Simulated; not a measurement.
# InAu2Pr, PBE: a self-consistent calculation at fixed positions

Program: an electronic-structure code (development build), plane waves with its own PAW datasets. The cell is strained, with displaced atoms. It was generated, and needn't be a real material.

## Input

Lengths are in Å, energies in eV and positions fractional. Keys for the starting density, mixing and convergence are left out.

```yaml
crystal:
  lattice:
    - [-0.131251, 3.549926, 3.558572]
    - [3.52917, -0.144571, 3.571892]
    - [3.412015, 3.446091, -0.027416]
  atoms:
    - { symbol: In, position: [0.020741, 0.963885, 0.987042] }
    - { symbol: Au, position: [0.264894, 0.209302, 0.285364] }
    - { symbol: Au, position: [0.758555, 0.741146, 0.758433] }
    - { symbol: Pr, position: [0.488285, 0.485451, 0.510668] }
kpoints:
  mp_grid: { grid: [4, 4, 5], shift: [0.0, 0.5, 0.5] }
magnetization:
  spin_polarized: false
scf:
  occupations: { method: fermi_dirac }
  lower_state_search: "off"
hamiltonian:
  pseudopotentials: { kind: paw }
  xc: pbe
basis:
  ecutwfc: 420
```

## Result

- Free energy: -38833.1138 eV per cell, -9708.2785 eV per atom (its zero depends on the PAW datasets)
- Energy extrapolated to zero smearing: -38832.8881 eV per cell
- Valence electrons: 64
- k-points at the start of the run: 40
- Spin: not polarised

Electrons near each atom are the smooth valence density's integral over a sphere (radii in Å: In 1.40, Au 1.40, Pr 1.40). The spheres may overlap, only waves up to 11 Å⁻¹ are summed, and the values aren't ionic charges.

| Atom | Electrons |
|---|---|
| In 1 | 11.44 |
| Au 2 | 17.87 |
| Au 3 | 17.86 |
| Pr 4 | 10.44 |

Long-wave Fourier components of the smooth valence density, as its integral over the cell times exp(-iG·r), in electrons:

| h k l | d, Å | Re | Im |
|---|---|---|---|
| 0 1 0 | 4.218 | 4.13 | 1.88 |
| 1 0 0 | 4.197 | 0.81 | -1.81 |
| 0 0 1 | 4.035 | -0.90 | 1.62 |
| 1 1 1 | 3.994 | 1.57 | 0.87 |
| 1 1 0 | 3.579 | -11.2 | -0.20 |
| 1 0 1 | 3.564 | -10.5 | 5.24 |
| 0 1 1 | 3.530 | -11.6 | 2.29 |
| 1 -1 0 | 2.600 | 30.2 | -6.95 |
| 0 1 -1 | 2.540 | 29.1 | 7.21 |
| 1 0 -1 | 2.519 | 29.8 | 0.51 |
| 2 1 1 | 2.511 | 29.7 | -1.52 |
| 1 2 1 | 2.507 | 29.1 | 5.18 |
| 1 1 2 | 2.425 | 27.9 | -1.91 |
| 1 -1 1 | 2.197 | -1.03 | -0.02 |

This state isn't known to be the ground state.
